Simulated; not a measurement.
# Sn2Y2Au2, r2SCAN: a self-consistent calculation at fixed positions

Program: an electronic-structure code (development build), plane waves with its own PAW datasets. The cell is strained, with displaced atoms. It was generated, and needn't be a real material.

## Input

Lengths are in Å, energies in eV and positions fractional. Keys for the starting density, mixing and convergence are left out.

```yaml
crystal:
  lattice:
    - [2.364394, 4.077106, 0.012112]
    - [-2.396962, 4.095909, -0.023724]
    - [0.056995, -0.010663, 7.480425]
  atoms:
    - { symbol: Sn, position: [0.623665, 0.699601, 0.458878] }
    - { symbol: Sn, position: [0.358677, 0.335935, 0.973921] }
    - { symbol: "Y", position: [0.069477, 0.955051, 0.271469] }
    - { symbol: "Y", position: [0.956903, 0.041962, 0.771596] }
    - { symbol: Au, position: [0.651781, 0.638941, 0.07753] }
    - { symbol: Au, position: [0.364814, 0.334338, 0.588447] }
kpoints:
  mp_grid: { grid: [5, 4, 3], shift: [0.0, 0.0, 0.0] }
magnetization:
  spin_polarized: false
scf:
  occupations: { method: fermi_dirac, width: 0.0134 }
  lower_state_search: "off"
hamiltonian:
  pseudopotentials: { kind: paw }
  xc: r2scan
basis:
  ecutwfc: 500
```

## Result

- Free energy: -46127.7500 eV per cell, -7687.9583 eV per atom (its zero depends on the PAW datasets)
- Energy extrapolated to zero smearing: -46127.7500 eV per cell
- Valence electrons: 88
- k-points at the start of the run: 31
- Spin: not polarised

Electrons near each atom are the smooth valence density's integral over a sphere (radii in Å: Sn 1.40, Y 1.40, Au 1.40). The spheres may overlap, only waves up to 11 Å⁻¹ are summed, and the values aren't ionic charges.

| Atom | Electrons |
|---|---|
| Sn 1 | 12.44 |
| Sn 2 | 12.44 |
| Y 3 | 8.89 |
| Y 4 | 8.82 |
| Au 5 | 18.00 |
| Au 6 | 17.95 |

Long-wave Fourier components of the smooth valence density, as the integral over the cell of the density times exp(-iG·r), in electrons:

| h k l | d, Å | Re | Im |
|---|---|---|---|
| 0 0 1 | 7.480 | 0.84 | -0.13 |
| 0 1 0 | 4.128 | -11.7 | -0.32 |
| 1 0 0 | 4.100 | -18.8 | -0.92 |
| 1 1 0 | 4.086 | -2.40 | -0.85 |
| 0 0 2 | 3.740 | 19.0 | -12.5 |
| 0 1 -1 | 3.636 | -22.0 | 1.48 |
| 1 0 1 | 3.613 | 10.4 | 5.41 |
| 0 1 1 | 3.592 | 14.2 | 2.34 |
| 1 1 -1 | 3.590 | 19.0 | -5.33 |
| 1 1 1 | 3.582 | -16.0 | -5.42 |
| 1 0 -1 | 3.578 | -7.67 | 5.26 |
| 0 1 -2 | 2.792 | -18.0 | -10.2 |
| 1 0 2 | 2.779 | -25.0 | 10.8 |
| 1 1 -2 | 2.763 | -19.2 | -5.08 |

This state isn't known to be the ground state.
